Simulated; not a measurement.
# K2Cu2S8Eu4, a composed functional: a self-consistent calculation at fixed positions

Program: an electronic-structure code (development build), plane waves with its own PAW datasets. The cell is a known structure type with other elements put in, at an estimated volume. It was generated, and needn't be a real material.

## Input

Lengths are in Å, energies in eV and positions fractional. Keys for the starting density, mixing and convergence are left out.

```yaml
crystal:
  lattice:
    - [4.006098, 0.0, 0.0]
    - [2.003049, -6.782125, 0.0]
    - [0.0, 0.0, -13.885425]
  atoms:
    - { symbol: K, position: [0.10995, 0.7801, 0.75] }
    - { symbol: K, position: [0.89005, 0.2199, 0.25] }
    - { symbol: Cu, position: [0.8373, 0.3254, 0.75] }
    - { symbol: Cu, position: [0.1627, 0.6746, 0.25] }
    - { symbol: S, position: [0.26409, 0.47182, 0.38983] }
    - { symbol: S, position: [0.73591, 0.52818, 0.88983] }
    - { symbol: S, position: [0.73591, 0.52818, 0.61017] }
    - { symbol: S, position: [0.26409, 0.47182, 0.11017] }
    - { symbol: Eu, position: [0.3659, 0.2682, 0.93681] }
    - { symbol: Eu, position: [0.6341, 0.7318, 0.43681] }
    - { symbol: Eu, position: [0.6341, 0.7318, 0.06319] }
    - { symbol: Eu, position: [0.3659, 0.2682, 0.56319] }
    - { symbol: S, position: [0.43255, 0.1349, 0.75] }
    - { symbol: S, position: [0.56745, 0.8651, 0.25] }
    - { symbol: S, position: [0.0, 0.0, 0.0] }
    - { symbol: S, position: [0.0, 0.0, 0.5] }
kpoints:
  mp_grid: { grid: [5, 3, 2], shift: [0.0, 0.0, 0.5] }
magnetization:
  spin_polarized: false
scf:
  occupations: { method: fermi_dirac }
hamiltonian:
  pseudopotentials: { kind: paw }
  xc: { exchange: r2scan, correlation: pbe }
basis:
  ecutwfc: 500
```

## Result

- Free energy: -58711.7276 eV per cell, -3669.4830 eV per atom (its zero depends on the PAW datasets)
- Energy extrapolated to zero smearing: -58711.7066 eV per cell
- Valence electrons: 172
- k-points at the start of the run: 15 (the crystal's symmetry wasn't imposed)
- Spin: not polarised

Electrons near each atom are the smooth valence density's integral over a sphere (radii in Å: K 1.40, Cu 1.40, S 1.32, Eu 1.40). The spheres may overlap, only waves up to 11 Å⁻¹ are summed, and the values aren't ionic charges.

| Atom | Electrons |
|---|---|
| K 1 | 7.85 |
| K 2 | 7.85 |
| Cu 3 | 18.60 |
| Cu 4 | 18.60 |
| S 5 | 5.48 |
| S 6 | 5.48 |
| S 7 | 5.48 |
| S 8 | 5.48 |
| Eu 9 | 14.65 |
| Eu 10 | 14.64 |
| Eu 11 | 14.65 |
| Eu 12 | 14.64 |
| S 13 | 5.47 |
| S 14 | 5.47 |
| S 15 | 5.40 |
| S 16 | 5.40 |

Long-wave Fourier components of the smooth valence density, as its integral over the cell times exp(-iG·r), in electrons:

| h k l | d, Å | Re | Im |
|---|---|---|---|
| 0 0 2 | 6.943 | -6.09 | 0.00 |
| 0 1 0 | 6.782 | -23.3 | 0.00 |
| 0 1 1 | 6.094 | 43.7 | 0.00 |
| 0 1 -1 | 6.094 | -43.7 | 0.00 |
| 0 1 2 | 4.851 | 8.39 | 0.00 |
| 0 1 -2 | 4.851 | 8.39 | 0.00 |
| 1 0 0 | 3.842 | -5.07 | -0.01 |
| 1 1 0 | 3.842 | -5.06 | -0.01 |
| 0 1 3 | 3.823 | 17.9 | 0.00 |
| 0 1 -3 | 3.823 | -17.9 | 0.00 |
| 1 0 1 | 3.703 | -12.6 | 0.00 |
| 1 0 -1 | 3.703 | 12.6 | 0.01 |
| 1 1 1 | 3.703 | 12.6 | 0.01 |
| 1 1 -1 | 3.703 | -12.6 | 0.00 |

This state isn't known to be the ground state.
